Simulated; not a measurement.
# Na2Fe2F6, PBE: a self-consistent calculation at fixed positions

Program: an electronic-structure code (development build), plane waves with its own PAW datasets. The cell matches entry 4341415 of the Crystallography Open Database, at 0.987 times its volume per atom.

## Input

Lengths are in Å, energies in eV and positions fractional. Keys for the starting density, mixing and convergence are left out.

```yaml
crystal:
  lattice:
    - [3.123526, 0.0, 0.0]
    - [1.561763, -5.081228, 0.0]
    - [0.0, 0.0, -7.424962]
  atoms:
    - { symbol: Na, position: [0.7457, 0.5086, 0.75] }
    - { symbol: Na, position: [0.2543, 0.4914, 0.25] }
    - { symbol: Fe, position: [0.0, 0.0, 0.0] }
    - { symbol: Fe, position: [0.0, 0.0, 0.5] }
    - { symbol: F, position: [0.0842, 0.8316, 0.75] }
    - { symbol: F, position: [0.9158, 0.1684, 0.25] }
    - { symbol: F, position: [0.6278, 0.7444, 0.0563] }
    - { symbol: F, position: [0.3722, 0.2556, 0.5563] }
    - { symbol: F, position: [0.3722, 0.2556, 0.9437] }
    - { symbol: F, position: [0.6278, 0.7444, 0.4437] }
kpoints:
  mp_grid: { grid: [6, 4, 3], shift: [0.5, 0.0, 0.0] }
magnetization:
  spin_polarized: false
scf:
  occupations: { method: fermi_dirac }
  lower_state_search: "off"
hamiltonian:
  pseudopotentials: { kind: paw }
  xc: pbe
basis:
  ecutwfc: 420
```

## Result

- Free energy: -16786.7218 eV per cell, -1678.6722 eV per atom (its zero depends on the PAW datasets)
- Energy extrapolated to zero smearing: -16786.6746 eV per cell
- Valence electrons: 92
- k-points at the start of the run: 24
- Spin: not polarised

Electrons near each atom are the smooth valence density's integral over a sphere (radii in Å: Na 1.40, Fe 1.40, F 0.96). The spheres may overlap, only waves up to 11 Å⁻¹ are summed, and the values aren't ionic charges.

| Atom | Electrons |
|---|---|
| Na 1 | 8.33 |
| Na 2 | 8.33 |
| Fe 3 | 15.62 |
| Fe 4 | 15.62 |
| F 5 | 6.71 |
| F 6 | 6.71 |
| F 7 | 6.69 |
| F 8 | 6.69 |
| F 9 | 6.69 |
| F 10 | 6.69 |

Long-wave Fourier components of the smooth valence density, as its integral over the cell times exp(-iG·r), in electrons:

| h k l | d, Å | Re | Im |
|---|---|---|---|
| 0 1 0 | 5.081 | 17.6 | 0.00 |
| 0 1 1 | 4.193 | -3.06 | 0.00 |
| 0 1 -1 | 4.193 | 3.06 | 0.00 |
| 0 0 2 | 3.712 | 16.9 | 0.00 |
| 0 1 2 | 2.998 | 30.0 | 0.00 |
| 0 1 -2 | 2.998 | 30.0 | 0.00 |
| 1 0 0 | 2.986 | 16.5 | 0.00 |
| 1 1 0 | 2.986 | 16.5 | 0.00 |
| 1 0 1 | 2.770 | -2.38 | 0.00 |
| 1 0 -1 | 2.770 | 2.38 | 0.00 |
| 1 1 1 | 2.770 | 2.38 | 0.00 |
| 1 1 -1 | 2.770 | -2.38 | 0.00 |
| 0 2 0 | 2.541 | 7.99 | 0.00 |
| 0 2 1 | 2.404 | -7.19 | 0.00 |

This state isn't known to be the ground state.
